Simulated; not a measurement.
# AgB2La, a composed functional: a self-consistent calculation at fixed positions

Program: an electronic-structure code (development build), plane waves with its own PAW datasets. The cell is a known structure type with other elements put in, then strained and with its atoms displaced. It was generated, and needn't be a real material.

## Input

Lengths are in Å, energies in eV and positions fractional. Keys for the starting density, mixing and convergence are left out.

```yaml
crystal:
  lattice:
    - [0.013853, 3.42488, 3.385448]
    - [3.332252, 0.080267, 3.319034]
    - [3.372705, 3.398918, 0.039814]
  atoms:
    - { symbol: Ag, position: [0.974844, 0.98875, 0.034658] }
    - { symbol: B, position: [0.251409, 0.214034, 0.331747] }
    - { symbol: B, position: [0.81335, 0.699818, 0.756262] }
    - { symbol: La, position: [0.506685, 0.503176, 0.487706] }
kpoints:
  mp_grid: { grid: [5, 5, 5], shift: [0.5, 0.5, 0.5] }
magnetization:
  spin_polarized: false
scf:
  occupations: { method: fermi_dirac }
  lower_state_search: "off"
hamiltonian:
  pseudopotentials: { kind: paw }
  xc:
    exchange: { pbe: { weight: 1.0, kappa: 0.553, mu: 0.2153 } }
    correlation: lda
basis:
  ecutwfc: 420
```

## Result

- Free energy: -14251.3627 eV per cell, -3562.8407 eV per atom (its zero depends on the PAW datasets)
- Energy extrapolated to zero smearing: -14251.3308 eV per cell
- Valence electrons: 36
- k-points at the start of the run: 63
- Spin: not polarised

Electrons near each atom are the smooth valence density's integral over a sphere (radii in Å: Ag 1.40, B 1.15, La 1.40). The spheres may overlap, only waves up to 11 Å⁻¹ are summed, and the values aren't ionic charges.

| Atom | Electrons |
|---|---|
| Ag 1 | 18.01 |
| B 2 | 2.30 |
| B 3 | 2.30 |
| La 4 | 8.27 |

Long-wave Fourier components of the smooth valence density, as its integral over the cell times exp(-iG·r), in electrons:

| h k l | d, Å | Re | Im |
|---|---|---|---|
| 1 1 1 | 3.919 | 9.27 | -0.02 |
| 1 0 0 | 3.898 | 9.49 | 2.40 |
| 0 0 1 | 3.858 | 7.77 | -3.41 |
| 0 1 0 | 3.796 | 8.77 | 1.12 |
| 1 0 1 | 3.370 | 15.6 | 0.87 |
| 0 1 1 | 3.345 | 15.1 | -1.70 |
| 1 1 0 | 3.331 | 14.8 | 2.56 |
| 2 1 1 | 2.408 | 14.3 | 1.03 |
| 1 1 2 | 2.394 | 14.0 | -2.64 |
| 1 0 -1 | 2.370 | 13.4 | 3.61 |
| 1 -1 0 | 2.355 | 13.8 | 0.15 |
| 1 2 1 | 2.351 | 14.0 | 0.93 |
| 0 1 -1 | 2.332 | 13.2 | 3.43 |
| 2 1 2 | 2.054 | 6.96 | -0.41 |

This state isn't known to be the ground state.
